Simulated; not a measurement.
# Cd2Br4, PBE: a self-consistent calculation at fixed positions

Program: an electronic-structure code (development build), plane waves with its own PAW datasets. The cell is a known structure type with other elements put in, at an estimated volume. It was generated, and needn't be a real material.

## Input

Lengths are in Å, energies in eV and positions fractional. Keys for the starting density, mixing and convergence are left out.

```yaml
crystal:
  lattice:
    - [2.276984, 3.346596, 0.0]
    - [2.276984, -3.346596, 0.0]
    - [0.0, 0.0, -12.276428]
  atoms:
    - { symbol: Cd, position: [0.1687, 0.8313, 0.5041] }
    - { symbol: Cd, position: [0.8313, 0.1687, 0.0041] }
    - { symbol: Br, position: [0.9006, 0.0994, 0.6346] }
    - { symbol: Br, position: [0.0994, 0.9006, 0.1346] }
    - { symbol: Br, position: [0.5637, 0.4363, 0.8733] }
    - { symbol: Br, position: [0.4363, 0.5637, 0.3733] }
kpoints:
  mp_grid: { grid: [5, 5, 2], shift: [0.5, 0.5, 0.0] }
magnetization:
  spin_polarized: false
scf:
  occupations: { method: fermi_dirac }
  lower_state_search: "off"
hamiltonian:
  pseudopotentials: { kind: paw }
  xc: pbe
basis:
  ecutwfc: 420
```

## Result

- Free energy: -27646.0736 eV per cell, -4607.6789 eV per atom (its zero depends on the PAW datasets)
- Energy extrapolated to zero smearing: -27646.0736 eV per cell
- Valence electrons: 68
- k-points at the start of the run: 18
- Spin: not polarised

Electrons near each atom are the smooth valence density's integral over a sphere (radii in Å: Cd 1.40, Br 1.40). The spheres may overlap, only waves up to 11 Å⁻¹ are summed, and the values aren't ionic charges.

| Atom | Electrons |
|---|---|
| Cd 1 | 18.74 |
| Cd 2 | 18.74 |
| Br 3 | 6.12 |
| Br 4 | 6.12 |
| Br 5 | 6.12 |
| Br 6 | 6.12 |

Long-wave Fourier components of the smooth valence density, as the integral over the cell of the density times exp(-iG·r), in electrons:

| h k l | d, Å | Re | Im |
|---|---|---|---|
| 0 0 2 | 6.138 | 33.9 | -1.75 |
| 0 1 0 | 3.765 | 14.0 | 0.00 |
| 1 0 0 | 3.765 | 14.0 | 0.00 |
| 0 1 1 | 3.600 | 4.73 | -25.1 |
| 0 1 -1 | 3.600 | -4.73 | -25.1 |
| 1 0 1 | 3.600 | -4.73 | 25.1 |
| 1 0 -1 | 3.600 | 4.73 | 25.1 |
| 1 -1 0 | 3.347 | -7.93 | 0.00 |
| 1 -1 1 | 3.229 | -0.58 | 16.5 |
| 1 -1 -1 | 3.229 | 0.58 | 16.5 |
| 0 1 2 | 3.209 | 13.1 | -11.8 |
| 0 1 -2 | 3.209 | 13.1 | 11.8 |
| 1 0 2 | 3.209 | 13.1 | -11.8 |
| 1 0 -2 | 3.209 | 13.1 | 11.8 |

This state isn't known to be the ground state.
